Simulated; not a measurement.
# Ta2Te6Fe2, PBE: a self-consistent calculation at fixed positions

Program: an electronic-structure code (development build), plane waves with its own PAW datasets. The cell is a crystal's, with a point defect. It was generated, and needn't be a real material.

## Input

Lengths are in Å, energies in eV and positions fractional. Keys for the starting density, mixing and convergence are left out.

```yaml
crystal:
  lattice:
    - [7.335316, -0.008264, 0.007035]
    - [-0.004044, 3.593533, -0.007223]
    - [-3.230314, -0.015109, 9.319887]
  atoms:
    - { symbol: Ta, position: [0.35863, 0.359406, 0.326157] }
    - { symbol: Te, position: [0.678341, 0.926908, 0.713753] }
    - { symbol: Te, position: [0.927443, 0.330841, 0.197822] }
    - { symbol: Te, position: [0.070036, 0.886749, 0.823756] }
    - { symbol: Ta, position: [0.476407, 0.807184, 0.171571] }
    - { symbol: Te, position: [0.488288, 0.369691, 0.841835] }
    - { symbol: Te, position: [0.705675, 0.363594, 0.484396] }
    - { symbol: Te, position: [0.283907, 0.833505, 0.519731] }
    - { symbol: Fe, position: [0.135857, 0.892305, 0.081434] }
    - { symbol: Fe, position: [0.872648, 0.411779, 0.899554] }
kpoints:
  mp_grid: { grid: [3, 5, 2], shift: [0.0, 0.5, 0.5] }
magnetization:
  spin_polarized: false
scf:
  occupations: { method: fermi_dirac }
  lower_state_search: "off"
hamiltonian:
  pseudopotentials: { kind: paw }
  xc: pbe
basis:
  ecutwfc: 420
```

## Result

- Free energy: -70700.1832 eV per cell, -7070.0183 eV per atom (its zero depends on the PAW datasets)
- Energy extrapolated to zero smearing: -70699.9937 eV per cell
- Valence electrons: 154
- k-points at the start of the run: 15
- Spin: not polarised

Electrons near each atom are the smooth valence density's integral over a sphere (radii in Å: Ta 1.40, Te 1.40, Fe 1.40). The spheres may overlap, only waves up to 11 Å⁻¹ are summed, and the values aren't ionic charges.

| Atom | Electrons |
|---|---|
| Ta 1 | 11.42 |
| Te 2 | 14.33 |
| Te 3 | 14.02 |
| Te 4 | 14.27 |
| Ta 5 | 11.13 |
| Te 6 | 14.15 |
| Te 7 | 14.25 |
| Te 8 | 14.17 |
| Fe 9 | 15.78 |
| Fe 10 | 15.81 |

Long-wave Fourier components of the smooth valence density, as the integral over the cell of the density times exp(-iG·r), in electrons:

| h k l | d, Å | Re | Im |
|---|---|---|---|
| 0 0 1 | 9.323 | 12.5 | 7.01 |
| 1 0 0 | 6.933 | 0.36 | 0.64 |
| 1 0 -1 | 6.711 | 43.3 | -0.83 |
| 1 0 1 | 4.856 | 6.84 | -3.05 |
| 0 0 2 | 4.662 | -8.51 | 8.99 |
| 1 0 -2 | 4.632 | 10.2 | -5.58 |
| 2 0 -1 | 3.663 | 17.0 | 2.51 |
| 0 1 0 | 3.594 | 0.31 | -1.89 |
| 2 0 0 | 3.466 | 2.21 | 2.46 |
| 1 0 2 | 3.390 | -1.95 | -9.33 |
| 0 1 -1 | 3.358 | 6.88 | -5.99 |
| 2 0 -2 | 3.356 | -11.6 | -12.7 |
| 0 1 1 | 3.349 | -5.11 | 8.34 |
| 1 0 -3 | 3.261 | 1.52 | -4.57 |

This state isn't known to be the ground state. Spin polarisation was switched off, and a magnetic state may lie much lower.
